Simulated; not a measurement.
# PtCdN6C6, revPBE: a self-consistent calculation at fixed positions

Program: an electronic-structure code (development build), plane waves with its own PAW datasets. The cell is strained, with displaced atoms. It was generated, and needn't be a real material.

## Input

Lengths are in Å, energies in eV and positions fractional. Keys for the starting density, mixing and convergence are left out.

```yaml
crystal:
  lattice:
    - [-0.00544414, 5.3808372, 5.36293548]
    - [5.38359457, -0.00821099, 5.36570233]
    - [5.38099945, 5.38100893, -0.00561586]
  atoms:
    - { symbol: Pt, position: [0.00788075, 0.99387764, 0.99438274] }
    - { symbol: Cd, position: [0.50812245, 0.49262372, 0.50733539] }
    - { symbol: "N", position: [0.28663411, 0.2831271, 0.70656029] }
    - { symbol: "N", position: [0.71596341, 0.72249283, 0.2801515] }
    - { symbol: "N", position: [0.71381792, 0.28769465, 0.28014202] }
    - { symbol: "N", position: [0.2865387, 0.72586113, 0.69843399] }
    - { symbol: "N", position: [0.27969201, 0.72000749, 0.29331106] }
    - { symbol: "N", position: [0.70912469, 0.29620626, 0.71722362] }
    - { symbol: C, position: [0.17716281, 0.19253891, 0.80072945] }
    - { symbol: C, position: [0.81291371, 0.82280977, 0.16554814] }
    - { symbol: C, position: [0.81850736, 0.17996056, 0.18094595] }
    - { symbol: C, position: [0.17989091, 0.80628601, 0.81888523] }
    - { symbol: C, position: [0.18955296, 0.80575998, 0.19181732] }
    - { symbol: C, position: [0.82249789, 0.18181138, 0.81250644] }
kpoints:
  mp_grid: { grid: [3, 3, 3], shift: [0.5, 0.0, 0.5] }
magnetization:
  spin_polarized: false
scf:
  occupations: { method: fermi_dirac, width: 0.0281 }
  lower_state_search: "off"
hamiltonian:
  pseudopotentials: { kind: paw }
  xc: revpbe
basis:
  ecutwfc: 420
```

## Result

- Free energy: -24608.2087 eV per cell, -1757.7292 eV per atom (its zero depends on the PAW datasets)
- Energy extrapolated to zero smearing: -24608.2087 eV per cell
- Valence electrons: 92
- k-points at the start of the run: 14
- Spin: not polarised

Electrons near each atom are the smooth valence density's integral over a sphere (radii in Å: Pt 1.40, Cd 1.40, N 1.02, C 1.06). The spheres may overlap, only waves up to 11 Å⁻¹ are summed, and the values aren't ionic charges.

| Atom | Electrons |
|---|---|
| Pt 1 | 17.98 |
| Cd 2 | 18.69 |
| N 3 | 5.54 |
| N 4 | 5.57 |
| N 5 | 5.43 |
| N 6 | 5.50 |
| N 7 | 5.66 |
| N 8 | 5.42 |
| C 9 | 5.07 |
| C 10 | 5.13 |
| C 11 | 4.88 |
| C 12 | 5.02 |
| C 13 | 5.20 |
| C 14 | 4.84 |

Long-wave Fourier components of the smooth valence density, as its integral over the cell times exp(-iG·r), in electrons:

| h k l | d, Å | Re | Im |
|---|---|---|---|
| 0 1 0 | 6.216 | 0.13 | 0.14 |
| 0 0 1 | 6.212 | -0.56 | 1.42 |
| 1 0 0 | 6.212 | 0.20 | 0.02 |
| 1 1 1 | 6.204 | 0.23 | 1.60 |
| 1 0 1 | 5.385 | 50.5 | 0.16 |
| 0 1 1 | 5.385 | 50.7 | 0.71 |
| 1 1 0 | 5.367 | 50.6 | -0.19 |
| 1 -1 0 | 3.811 | 19.7 | -2.60 |
| 1 1 2 | 3.805 | 19.7 | 0.66 |
| 0 1 -1 | 3.804 | 19.5 | 1.72 |
| 1 0 -1 | 3.802 | 20.2 | 0.34 |
| 1 2 1 | 3.800 | 19.2 | -0.26 |
| 2 1 1 | 3.799 | 19.6 | -1.62 |
| 1 -1 1 | 3.249 | -1.16 | 2.14 |

This state isn't known to be the ground state.
